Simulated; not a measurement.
# Ni2HoSi2, PBE: a self-consistent calculation at fixed positions

Program: an electronic-structure code (development build), plane waves with its own PAW datasets. The cell is strained, with displaced atoms. It was generated, and needn't be a real material.

## Input

Lengths are in Å, energies in eV and positions fractional. Keys for the starting density, mixing and convergence are left out.

```yaml
crystal:
  lattice:
    - [-0.042646, 3.83473, -0.007104]
    - [3.862179, -0.042646, -0.013018]
    - [1.925513, 1.904635, -4.606231]
  atoms:
    - { symbol: Ni, position: [0.720469, 0.211504, 0.516775] }
    - { symbol: Ni, position: [0.257113, 0.76634, 0.491315] }
    - { symbol: Ho, position: [0.970855, 0.015923, 0.014166] }
    - { symbol: Si, position: [0.403147, 0.386467, 0.217919] }
    - { symbol: Si, position: [0.591906, 0.643029, 0.782139] }
kpoints:
  mp_grid: { grid: [5, 5, 4], shift: [0.5, 0.5, 0.0] }
magnetization:
  spin_polarized: false
scf:
  occupations: { method: fermi_dirac }
  lower_state_search: "off"
hamiltonian:
  pseudopotentials: { kind: paw }
  xc: pbe
basis:
  ecutwfc: 420
```

## Result

- Free energy: -24270.4829 eV per cell, -4854.0966 eV per atom (its zero depends on the PAW datasets)
- Energy extrapolated to zero smearing: -24270.1346 eV per cell
- Valence electrons: 65
- k-points at the start of the run: 51
- Spin: not polarised

Electrons near each atom are the smooth valence density's integral over a sphere (radii in Å: Ni 1.38, Ho 1.40, Si 1.40). The spheres may overlap, only waves up to 11 Å⁻¹ are summed, and the values aren't ionic charges.

| Atom | Electrons |
|---|---|
| Ni 1 | 18.16 |
| Ni 2 | 18.10 |
| Ho 3 | 19.19 |
| Si 4 | 4.19 |
| Si 5 | 4.30 |

Long-wave Fourier components of the smooth valence density, as the integral over the cell of the density times exp(-iG·r), in electrons:

| h k l | d, Å | Re | Im |
|---|---|---|---|
| 0 0 1 | 4.596 | -13.6 | -0.71 |
| 0 1 1 | 3.569 | 9.29 | -2.70 |
| 0 1 0 | 3.551 | 17.8 | -0.94 |
| 1 0 1 | 3.543 | 13.7 | 1.44 |
| 1 0 0 | 3.534 | 8.66 | 2.48 |
| 1 -1 0 | 2.751 | -12.2 | 3.74 |
| 1 1 1 | 2.691 | -11.0 | -3.11 |
| 0 1 2 | 2.408 | 11.5 | -3.16 |
| 1 0 2 | 2.398 | 12.8 | 0.09 |
| 0 1 -1 | 2.392 | 5.76 | -0.76 |
| 1 0 -1 | 2.389 | 15.8 | 3.48 |
| 1 -1 -1 | 2.363 | 34.5 | 4.70 |
| 1 -1 1 | 2.358 | 34.4 | 1.56 |
| 1 1 2 | 2.330 | 34.4 | 1.03 |

This state isn't known to be the ground state. Spin polarisation was switched off, and a magnetic state may lie much lower.
